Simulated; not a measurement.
# Eu2Si2K2S8, r2SCAN +U: a self-consistent calculation at fixed positions

Program: an electronic-structure code (development build), plane waves with its own PAW datasets. The cell matches entry 4319634 of the Crystallography Open Database, at 1.026 times its volume per atom.

## Input

Lengths are in Å, energies in eV and positions fractional. Keys for the starting density, mixing and convergence are left out.

```yaml
crystal:
  lattice:
    - [6.482083, 0.0, 0.0]
    - [0.0, 6.639444, 0.0]
    - [-2.645751, 0.0, 8.225739]
  atoms:
    - { symbol: Eu, position: [0.27007, 0.21137, 0.44926] }
    - { symbol: Eu, position: [0.72993, 0.71137, 0.55074] }
    - { symbol: Si, position: [0.7165, 0.1785, 0.32] }
    - { symbol: Si, position: [0.2835, 0.6785, 0.68] }
    - { symbol: K, position: [0.2251, 0.1914, 0.934] }
    - { symbol: K, position: [0.7749, 0.6914, 0.066] }
    - { symbol: S, position: [0.4811, 0.9418, 0.7095] }
    - { symbol: S, position: [0.5189, 0.4418, 0.2905] }
    - { symbol: S, position: [0.5205, 0.4424, 0.7267] }
    - { symbol: S, position: [0.4795, 0.9424, 0.2733] }
    - { symbol: S, position: [0.9116, 0.1777, 0.1645] }
    - { symbol: S, position: [0.0884, 0.6777, 0.8355] }
    - { symbol: S, position: [0.0858, 0.6324, 0.4343] }
    - { symbol: S, position: [0.9142, 0.1324, 0.5657] }
kpoints:
  mp_grid: { grid: [3, 3, 3], shift: [0.5, 0.0, 0.5] }
magnetization:
  spin_polarized: false
scf:
  occupations: { method: fermi_dirac }
hamiltonian:
  pseudopotentials: { kind: paw }
  xc: r2scan
  hubbard:
    projectors: all-electron-ortho-atomic
    sites: [{ species: Eu, l: f, u_eff: 4.46 }]
basis:
  ecutwfc: 500
```

## Result

- Free energy: -29176.7676 eV per cell, -2084.0548 eV per atom (its zero depends on the PAW datasets)
- Energy extrapolated to zero smearing: -29176.7676 eV per cell
- Valence electrons: 108
- k-points at the start of the run: 10
- Spin: not polarised

Electrons near each atom are the smooth valence density's integral over a sphere (radii in Å: Eu 1.40, Si 1.40, K 1.40, S 1.32). The spheres may overlap, only waves up to 11 Å⁻¹ are summed, and the values aren't ionic charges.

| Atom | Electrons |
|---|---|
| Eu 1 | 14.51 |
| Eu 2 | 14.51 |
| Si 3 | 4.12 |
| Si 4 | 4.12 |
| K 5 | 7.81 |
| K 6 | 7.81 |
| S 7 | 5.48 |
| S 8 | 5.48 |
| S 9 | 5.46 |
| S 10 | 5.46 |
| S 11 | 5.45 |
| S 12 | 5.45 |
| S 13 | 5.46 |
| S 14 | 5.46 |

Eigenvalues of the Hubbard occupation matrices (for one spin):

- Eu 1 4f: 0.01 0.01 0.02 0.03 1.00 1.00 1.00
- Eu 2 4f: 0.01 0.01 0.02 0.03 1.00 1.00 1.00

Long-wave Fourier components of the smooth valence density, as the integral over the cell of the density times exp(-iG·r), in electrons:

| h k l | d, Å | Re | Im |
|---|---|---|---|
| 0 0 1 | 8.226 | -25.8 | 0.00 |
| 1 0 0 | 6.171 | -5.16 | 0.00 |
| 1 0 -1 | 5.875 | 1.98 | 0.00 |
| 0 1 1 | 5.167 | -11.3 | -3.14 |
| 0 1 -1 | 5.167 | 11.3 | 3.14 |
| 1 1 0 | 4.520 | -24.5 | -5.90 |
| 1 -1 0 | 4.520 | 24.5 | -5.90 |
| 1 1 -1 | 4.400 | 10.0 | -0.94 |
| 1 -1 -1 | 4.400 | -10.0 | -0.94 |
| 1 0 1 | 4.339 | 8.57 | 0.00 |
| 0 0 2 | 4.113 | 12.3 | 0.00 |
| 1 0 -2 | 4.041 | -11.7 | 0.00 |
| 1 1 1 | 3.632 | 7.54 | -0.25 |
| 1 -1 1 | 3.632 | -7.54 | -0.25 |

This state isn't known to be the ground state. Spin polarisation was switched off, and a magnetic state may lie much lower.
